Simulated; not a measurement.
# SiO6, PBE: a self-consistent calculation at fixed positions

Program: an electronic-structure code (development build), plane waves with its own PAW datasets. The system is an isolated atom, molecule or cluster in a periodic box.

## Input

Lengths are in Å, energies in eV and positions fractional. Keys for the starting density, mixing and convergence are left out.

```yaml
crystal:
  lattice:
    - [11.469401, 0.0, 0.0]
    - [0.0, 11.469401, 0.0]
    - [0.0, 0.0, 11.469401]
  atoms:
    - { symbol: Si, position: [0.5, 0.5, 0.5], spin: 0.286 }
    - { symbol: O, position: [0.634458942, 0.5, 0.5], spin: 0.286 }
    - { symbol: O, position: [0.5, 0.634458942, 0.5], spin: 0.286 }
    - { symbol: O, position: [0.365541058, 0.5, 0.5], spin: 0.286 }
    - { symbol: O, position: [0.5, 0.365541058, 0.5], spin: 0.286 }
    - { symbol: O, position: [0.5, 0.5, 0.634458942], spin: 0.286 }
    - { symbol: O, position: [0.5, 0.5, 0.365541058], spin: 0.286 }
kpoints:
  mp_grid: { grid: [1, 1, 1], shift: [0.0, 0.0, 0.0] }
magnetization:
  spin_polarized: true
scf:
  occupations: { method: fermi_dirac }
hamiltonian:
  pseudopotentials: { kind: paw }
  xc: pbe
basis:
  ecutwfc: 420
```

## Result

- Free energy: -4018.9547 eV per cell, -574.1364 eV per atom (its zero depends on the PAW datasets)
- Energy extrapolated to zero smearing: -4018.8691 eV per cell
- Valence electrons: 40
- k-points at the start of the run: 1 (the crystal's symmetry wasn't imposed)
- Spin: collinear
- Total spin moment of the cell: about 2.0 μB

Electrons near each atom are the smooth valence density's integral over a sphere (radii in Å: Si 1.40, O 0.95). The spheres may overlap, only waves up to 11 Å⁻¹ are summed, and the values aren't ionic charges. The spin moments are the program's own, from other spheres that don't overlap.

| Atom | Electrons | Spin moment, μB |
|---|---|---|
| Si 1 | 12.19 | 0.00 |
| O 2 | 5.50 | -0.68 |
| O 3 | 5.50 | 0.83 |
| O 4 | 5.50 | 0.83 |
| O 5 | 5.50 | -0.68 |
| O 6 | 5.49 | 0.56 |
| O 7 | 5.49 | 0.56 |

Long-wave Fourier components of the smooth valence density, as its integral over the cell times exp(-iG·r), in electrons:

| h k l | d, Å | Re | Im |
|---|---|---|---|
| 0 0 1 | 11.469 | -34.8 | 0.00 |
| 0 1 0 | 11.469 | -34.8 | 0.01 |
| 1 0 0 | 11.469 | -34.8 | -0.01 |
| 0 1 1 | 8.110 | 29.9 | 0.00 |
| 0 1 -1 | 8.110 | 29.9 | 0.00 |
| 1 0 1 | 8.110 | 29.9 | 0.00 |
| 1 0 -1 | 8.110 | 29.9 | 0.00 |
| 1 1 0 | 8.110 | 29.8 | 0.00 |
| 1 -1 0 | 8.110 | 29.8 | 0.03 |
| 1 1 1 | 6.622 | -25.2 | 0.00 |
| 1 1 -1 | 6.622 | -25.2 | 0.00 |
| 1 -1 1 | 6.622 | -25.1 | -0.01 |
| 1 -1 -1 | 6.622 | -25.1 | -0.01 |
| 0 0 2 | 5.735 | 23.3 | 0.00 |

This state isn't known to be the ground state.
